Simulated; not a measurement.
# Cu2Rb2Bi, PBE: a self-consistent calculation at fixed positions

Program: an electronic-structure code (development build), plane waves with its own PAW datasets. The cell is a known structure type with other elements put in, at an estimated volume. It was generated, and needn't be a real material.

## Input

Lengths are in Å, energies in eV and positions fractional. Keys for the starting density, mixing and convergence are left out.

```yaml
crystal:
  lattice:
    - [0.0, 4.575857, 0.0]
    - [4.575857, 0.0, 0.0]
    - [2.287928, 2.287928, -7.306557]
  atoms:
    - { symbol: Cu, position: [0.25, 0.75, 0.5] }
    - { symbol: Cu, position: [0.75, 0.25, 0.5] }
    - { symbol: Rb, position: [0.344, 0.344, 0.312] }
    - { symbol: Rb, position: [0.656, 0.656, 0.688] }
    - { symbol: Bi, position: [0.0, 0.0, 0.0] }
kpoints:
  mp_grid: { grid: [4, 4, 3], shift: [0.5, 0.5, 0.0] }
magnetization:
  spin_polarized: false
scf:
  occupations: { method: fermi_dirac }
  lower_state_search: "off"
hamiltonian:
  pseudopotentials: { kind: paw }
  xc: pbe
basis:
  ecutwfc: 420
```

## Result

- Free energy: -32175.0843 eV per cell, -6435.0169 eV per atom (its zero depends on the PAW datasets)
- Energy extrapolated to zero smearing: -32174.9820 eV per cell
- Valence electrons: 71
- k-points at the start of the run: 16
- Spin: not polarised

Electrons near each atom are the smooth valence density's integral over a sphere (radii in Å: Cu 1.40, Rb 1.40, Bi 1.40). The spheres may overlap, only waves up to 11 Å⁻¹ are summed, and the values aren't ionic charges.

| Atom | Electrons |
|---|---|
| Cu 1 | 18.31 |
| Cu 2 | 18.31 |
| Rb 3 | 7.66 |
| Rb 4 | 7.66 |
| Bi 5 | 12.68 |

Long-wave Fourier components of the smooth valence density, as its integral over the cell times exp(-iG·r), in electrons:

| h k l | d, Å | Re | Im |
|---|---|---|---|
| 0 0 1 | 7.307 | -28.7 | 0.00 |
| 0 1 0 | 4.367 | 4.19 | 0.00 |
| 1 0 0 | 4.367 | 4.19 | 0.00 |
| 0 1 1 | 4.367 | 4.19 | 0.00 |
| 1 0 1 | 4.367 | 4.19 | 0.00 |
| 0 0 2 | 3.653 | 33.6 | 0.00 |
| 0 1 2 | 3.335 | 17.9 | 0.00 |
| 0 1 -1 | 3.335 | 17.9 | 0.00 |
| 1 0 2 | 3.335 | 17.9 | 0.00 |
| 1 0 -1 | 3.335 | 17.9 | 0.00 |
| 1 1 1 | 3.236 | -12.6 | 0.00 |
| 1 -1 0 | 3.236 | -12.6 | 0.00 |
| 1 1 0 | 2.958 | 33.6 | 0.00 |
| 1 1 2 | 2.958 | 33.6 | 0.00 |

This state isn't known to be the ground state.
